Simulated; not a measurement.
# Rb2Pt3Se4, PBE: a self-consistent calculation at fixed positions

Program: an electronic-structure code (development build), plane waves with its own PAW datasets. The cell is a known structure type with other elements put in, then strained and with its atoms displaced. It was generated, and needn't be a real material.

## Input

Lengths are in Å, energies in eV and positions fractional. Keys for the starting density, mixing and convergence are left out.

```yaml
crystal:
  lattice:
    - [-3.261514, 5.541542, 0.002436]
    - [3.26868, 0.007213, 6.810983]
    - [3.266494, 5.544477, 0.006929]
  atoms:
    - { symbol: Rb, position: [0.339958, 0.677179, 0.662967] }
    - { symbol: Rb, position: [0.663066, 0.309026, 0.344277] }
    - { symbol: Pt, position: [0.987043, 0.005196, 0.003472] }
    - { symbol: Se, position: [0.293667, 0.237694, 0.049963] }
    - { symbol: Se, position: [0.948331, 0.23782, 0.71067] }
    - { symbol: Se, position: [0.708799, 0.751578, 0.944079] }
    - { symbol: Se, position: [0.055712, 0.764201, 0.27563] }
    - { symbol: Pt, position: [0.002965, 0.001167, 0.500866] }
    - { symbol: Pt, position: [0.493172, 0.001395, 0.012889] }
kpoints:
  mp_grid: { grid: [4, 3, 4], shift: [0.5, 0.5, 0.0] }
magnetization:
  spin_polarized: false
scf:
  occupations: { method: fermi_dirac, width: 0.0206 }
  lower_state_search: "off"
hamiltonian:
  pseudopotentials: { kind: paw }
  xc: pbe
basis:
  ecutwfc: 420
```

## Result

- Free energy: -65985.9420 eV per cell, -7331.7713 eV per atom (its zero depends on the PAW datasets)
- Energy extrapolated to zero smearing: -65985.9420 eV per cell
- Valence electrons: 136
- k-points at the start of the run: 24
- Spin: not polarised

Electrons near each atom are the smooth valence density's integral over a sphere (radii in Å: Rb 1.40, Pt 1.40, Se 1.40). The spheres may overlap, only waves up to 11 Å⁻¹ are summed, and the values aren't ionic charges.

| Atom | Electrons |
|---|---|
| Rb 1 | 7.46 |
| Rb 2 | 7.46 |
| Pt 3 | 17.06 |
| Se 4 | 15.23 |
| Se 5 | 15.25 |
| Se 6 | 15.13 |
| Se 7 | 15.21 |
| Pt 8 | 17.08 |
| Pt 9 | 17.11 |

Long-wave Fourier components of the smooth valence density, as the integral over the cell of the density times exp(-iG·r), in electrons:

| h k l | d, Å | Re | Im |
|---|---|---|---|
| 0 1 0 | 6.809 | 46.5 | -1.00 |
| 1 0 1 | 5.543 | -32.2 | 0.83 |
| 0 1 1 | 5.205 | 26.3 | -1.56 |
| 1 -1 0 | 5.198 | 26.9 | 0.12 |
| 0 0 1 | 5.197 | 28.4 | -1.06 |
| 1 0 0 | 5.197 | 26.9 | 0.11 |
| 1 1 1 | 4.302 | -19.6 | 0.91 |
| 1 -1 1 | 4.295 | -20.8 | 0.95 |
| 0 2 1 | 3.537 | 7.54 | -3.18 |
| 1 -2 0 | 3.533 | 6.65 | -0.55 |
| 1 1 0 | 3.531 | 8.59 | -0.60 |
| 0 1 -1 | 3.530 | 7.16 | 2.76 |
| 0 2 0 | 3.404 | -16.7 | -3.06 |
| 1 -1 -1 | 3.264 | 43.0 | -2.71 |

This state isn't known to be the ground state.
